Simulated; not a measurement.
# CdSr2, PBE: a self-consistent calculation at fixed positions

Program: an electronic-structure code (development build), plane waves with its own PAW datasets. The cell is a known structure type with other elements put in, then strained and with its atoms displaced. It was generated, and needn't be a real material.

## Input

Lengths are in Å, energies in eV and positions fractional. Keys for the starting density, mixing and convergence are left out.

```yaml
crystal:
  lattice:
    - [0.01118, 4.115163, 0.010869]
    - [4.113859, 0.01118, 0.00152]
    - [2.059816, 2.043835, -7.324189]
  atoms:
    - { symbol: Cd, position: [0.00837, 0.014634, 0.995178] }
    - { symbol: Sr, position: [0.364629, 0.374301, 0.259976] }
    - { symbol: Sr, position: [0.630095, 0.616669, 0.748293] }
kpoints:
  mp_grid: { grid: [5, 5, 3], shift: [0.0, 0.0, 0.0] }
magnetization:
  spin_polarized: false
scf:
  occupations: { method: gaussian, width: 0.0169 }
  lower_state_search: "off"
hamiltonian:
  pseudopotentials: { kind: paw }
  xc: pbe
basis:
  ecutwfc: 420
```

## Result

- Free energy: -15343.5945 eV per cell, -5114.5315 eV per atom (its zero depends on the PAW datasets)
- Energy extrapolated to zero smearing: -15343.5943 eV per cell
- Valence electrons: 40
- k-points at the start of the run: 38
- Spin: not polarised

Electrons near each atom are the smooth valence density's integral over a sphere (radii in Å: Cd 1.40, Sr 1.40). The spheres may overlap, only waves up to 11 Å⁻¹ are summed, and the values aren't ionic charges.

| Atom | Electrons |
|---|---|
| Cd 1 | 18.74 |
| Sr 2 | 7.98 |
| Sr 3 | 7.99 |

Long-wave Fourier components of the smooth valence density, as its integral over the cell times exp(-iG·r), in electrons:

| h k l | d, Å | Re | Im |
|---|---|---|---|
| 0 0 1 | 7.330 | 18.0 | 0.59 |
| 1 0 0 | 3.967 | 7.66 | -0.96 |
| 0 1 0 | 3.962 | 7.00 | -1.70 |
| 0 1 1 | 3.960 | 7.76 | -0.99 |
| 1 0 1 | 3.957 | 7.16 | -0.27 |
| 0 0 2 | 3.665 | 3.90 | 1.49 |
| 1 0 -1 | 3.156 | 21.2 | -0.83 |
| 0 1 -1 | 3.148 | 20.6 | -1.32 |
| 0 1 2 | 3.146 | 21.3 | -0.62 |
| 1 0 2 | 3.140 | 20.8 | -0.14 |
| 1 1 1 | 2.917 | 22.0 | -1.34 |
| 1 -1 0 | 2.901 | 21.9 | 0.41 |
| 1 1 0 | 2.715 | 12.0 | -1.81 |
| 1 1 2 | 2.707 | 11.9 | -1.03 |

This state isn't known to be the ground state.
